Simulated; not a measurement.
# Be2Si, r2SCAN: a self-consistent calculation at fixed positions

Program: an electronic-structure code (development build), plane waves with its own PAW datasets. The cell is a known structure type with other elements put in, then strained and with its atoms displaced. It was generated, and needn't be a real material.

## Input

Lengths are in Å, energies in eV and positions fractional. Keys for the starting density, mixing and convergence are left out.

```yaml
crystal:
  lattice:
    - [0.042089, 2.36134, 2.333231]
    - [2.497238, 0.035828, 2.339492]
    - [2.611431, 2.481795, -0.078366]
  atoms:
    - { symbol: Be, position: [0.211196, 0.326942, 0.250614] }
    - { symbol: Be, position: [0.792182, 0.747943, 0.73645] }
    - { symbol: Si, position: [0.875203, 0.124082, 0.003915] }
kpoints:
  mp_grid: { grid: [7, 6, 6], shift: [0.0, 0.5, 0.0] }
magnetization:
  spin_polarized: false
scf:
  occupations: { method: fermi_dirac }
  lower_state_search: "off"
hamiltonian:
  pseudopotentials: { kind: paw }
  xc: r2scan
basis:
  ecutwfc: 500
```

## Result

- Free energy: -822.6024 eV per cell, -274.2008 eV per atom (its zero depends on the PAW datasets)
- Energy extrapolated to zero smearing: -822.5966 eV per cell
- Valence electrons: 8
- k-points at the start of the run: 126
- Spin: not polarised

Electrons near each atom are the smooth valence density's integral over a sphere (radii in Å: Be 1.31, Si 1.40). The spheres may overlap, only waves up to 11 Å⁻¹ are summed, and the values aren't ionic charges.

| Atom | Electrons |
|---|---|
| Be 1 | 2.77 |
| Be 2 | 2.77 |
| Si 3 | 4.39 |

Long-wave Fourier components of the smooth valence density, as its integral over the cell times exp(-iG·r), in electrons:

| h k l | d, Å | Re | Im |
|---|---|---|---|
| 0 0 1 | 2.930 | 1.09 | -0.05 |
| 1 1 1 | 2.805 | 1.02 | -0.01 |
| 0 1 0 | 2.759 | 0.28 | -0.64 |
| 1 0 0 | 2.745 | 0.87 | 0.67 |
| 0 1 1 | 2.529 | -0.33 | -0.43 |
| 1 0 1 | 2.399 | -0.28 | 0.43 |
| 1 1 0 | 2.374 | -0.10 | 0.16 |
| 1 1 2 | 1.797 | -0.12 | 0.01 |
| 1 0 -1 | 1.755 | -0.16 | -0.17 |
| 0 1 -1 | 1.717 | -0.29 | 0.17 |
| 1 2 1 | 1.707 | -0.29 | 0.20 |
| 1 -1 0 | 1.688 | -0.11 | -0.29 |
| 2 1 1 | 1.659 | -0.24 | -0.14 |
| 0 1 2 | 1.554 | -0.29 | 0.12 |

This state isn't known to be the ground state.
